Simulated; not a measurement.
# Be18O18, PBE +U: a self-consistent calculation at fixed positions

Program: an electronic-structure code (development build), plane waves with its own PAW datasets. The cell is a crystal's, with a point defect. It was generated, and needn't be a real material.

## Input

Lengths are in Å, energies in eV and positions fractional. Keys for the starting density, mixing and convergence are left out.

```yaml
crystal:
  lattice:
    - [8.15278939, 0.0, 0.0]
    - [-4.0763947, 7.06052272, 0.0]
    - [0.0, 0.0, 4.38891829]
  atoms:
    - { symbol: Be, position: [0.111111111, 0.888888889, 0.0] }
    - { symbol: Be, position: [0.111111111, 0.222222222, 0.0] }
    - { symbol: Be, position: [0.120201588, 0.560100794, 0.004949765] }
    - { symbol: Be, position: [0.444444444, 0.888888889, 0.0] }
    - { symbol: Be, position: [0.444444444, 0.222222222, 0.0] }
    - { symbol: Be, position: [0.444444444, 0.555555556, 0.0] }
    - { symbol: Be, position: [0.777777778, 0.888888889, 0.0] }
    - { symbol: Be, position: [0.773232539, 0.213131745, 0.004949765] }
    - { symbol: Be, position: [0.773232539, 0.560100794, 0.004949765] }
    - { symbol: Be, position: [0.222222222, 0.777777778, 0.5] }
    - { symbol: Be, position: [0.222222222, 0.111111111, 0.5] }
    - { symbol: Be, position: [0.222222222, 0.444444444, 0.5] }
    - { symbol: Be, position: [0.555555556, 0.777777778, 0.5] }
    - { symbol: Be, position: [0.555555556, 0.111111111, 0.5] }
    - { symbol: Be, position: [0.555555556, 0.444444444, 0.5] }
    - { symbol: Be, position: [0.888888889, 0.777777778, 0.5] }
    - { symbol: Be, position: [0.888888889, 0.111111111, 0.5] }
    - { symbol: Be, position: [0.888888889, 0.444444444, 0.484561043] }
    - { symbol: O, position: [0.111111111, 0.888888889, 0.379] }
    - { symbol: O, position: [0.111111111, 0.222222222, 0.379] }
    - { symbol: O, position: [0.111111111, 0.555555556, 0.379] }
    - { symbol: O, position: [0.444444444, 0.888888889, 0.379] }
    - { symbol: O, position: [0.444444444, 0.222222222, 0.379] }
    - { symbol: O, position: [0.444444444, 0.555555556, 0.379] }
    - { symbol: O, position: [0.777777778, 0.888888889, 0.379] }
    - { symbol: O, position: [0.777777778, 0.222222222, 0.379] }
    - { symbol: O, position: [0.777777778, 0.555555556, 0.379] }
    - { symbol: O, position: [0.222222222, 0.777777778, 0.879] }
    - { symbol: O, position: [0.222222222, 0.111111111, 0.879] }
    - { symbol: O, position: [0.222222222, 0.444444444, 0.879] }
    - { symbol: O, position: [0.555555556, 0.777777778, 0.879] }
    - { symbol: O, position: [0.555555556, 0.111111111, 0.879] }
    - { symbol: O, position: [0.555555556, 0.444444444, 0.879] }
    - { symbol: O, position: [0.888888889, 0.777777778, 0.879] }
    - { symbol: O, position: [0.888888889, 0.111111111, 0.879] }
    - { symbol: O, position: [0.888888889, 0.444444444, 0.879], spin: 1.0 }
kpoints:
  mp_grid: { grid: [3, 3, 4], shift: [0.0, 0.0, 0.0] }
magnetization:
  spin_polarized: true
scf:
  occupations: { method: fermi_dirac }
hamiltonian:
  pseudopotentials: { kind: paw }
  xc: pbe
  hubbard:
    projectors: all-electron-ortho-atomic
    sites: [{ species: O, l: p, u_eff: 8.84 }]
basis:
  ecutwfc: 420
total_charge: 1
```

## Result

- Free energy: -11910.8605 eV per cell, -330.8572 eV per atom (its zero depends on the PAW datasets)
- Energy extrapolated to zero smearing: -11910.8605 eV per cell
- Valence electrons: 143
- k-points at the start of the run: 19 (the crystal's symmetry wasn't imposed)
- Spin: collinear
- Total spin moment of the cell: about 1.0 μB

Electrons near each atom are the smooth valence density's integral over a sphere (radii in Å: Be 1.31, O 0.95). The spheres may overlap, only waves up to 11 Å⁻¹ are summed, and the values aren't ionic charges. The spin moments are the program's own, from other spheres that don't overlap.

| Atom | Electrons | Spin moment, μB |
|---|---|---|
| Be 1 | 4.23 | 0.00 |
| Be 2 | 4.23 | 0.00 |
| Be 3 | 4.19 | 0.00 |
| Be 4 | 4.22 | 0.00 |
| Be 5 | 4.23 | 0.00 |
| Be 6 | 4.22 | 0.00 |
| Be 7 | 4.22 | 0.00 |
| Be 8 | 4.14 | 0.01 |
| Be 9 | 4.19 | 0.00 |
| Be 10 | 4.23 | 0.00 |
| Be 11 | 4.22 | 0.00 |
| Be 12 | 4.23 | 0.00 |
| Be 13 | 4.23 | 0.00 |
| Be 14 | 4.23 | 0.00 |
| Be 15 | 4.23 | 0.00 |
| Be 16 | 4.23 | 0.00 |
| Be 17 | 4.23 | 0.00 |
| Be 18 | 4.22 | 0.00 |
| O 19 | 6.00 | 0.00 |
| O 20 | 6.00 | 0.00 |
| O 21 | 6.01 | 0.01 |
| O 22 | 6.00 | 0.00 |
| O 23 | 6.00 | 0.00 |
| O 24 | 6.00 | 0.00 |
| O 25 | 6.00 | 0.00 |
| O 26 | 6.01 | 0.01 |
| O 27 | 6.01 | 0.01 |
| O 28 | 6.00 | 0.01 |
| O 29 | 6.00 | 0.00 |
| O 30 | 6.01 | 0.00 |
| O 31 | 6.00 | 0.00 |
| O 32 | 6.00 | 0.01 |
| O 33 | 6.01 | 0.00 |
| O 34 | 6.00 | 0.01 |
| O 35 | 6.00 | 0.01 |
| O 36 | 5.63 | 0.67 |

Long-wave Fourier components of the smooth valence density, as its integral over the cell times exp(-iG·r), in electrons:

| h k l | d, Å | Re | Im |
|---|---|---|---|
| 1 -1 0 | 7.061 | 0.46 | 0.20 |
| 1 0 0 | 7.061 | -0.40 | -0.30 |
| 0 1 0 | 7.061 | 0.40 | 0.19 |
| 0 0 1 | 4.389 | -0.32 | -0.48 |
| 2 -1 0 | 4.076 | 0.25 | 0.43 |
| 1 -2 0 | 4.076 | -0.41 | 0.01 |
| 1 1 0 | 4.076 | 0.20 | 0.36 |
| 1 -1 1 | 3.728 | 0.19 | 0.50 |
| 1 -1 -1 | 3.728 | 0.42 | -0.18 |
| 1 0 1 | 3.728 | -0.05 | -0.46 |
| 1 0 -1 | 3.728 | -0.53 | 0.09 |
| 0 1 1 | 3.728 | 0.14 | 0.40 |
| 0 1 -1 | 3.728 | 0.42 | -0.19 |
| 2 -2 0 | 3.530 | -0.40 | -0.34 |

This state isn't known to be the ground state.
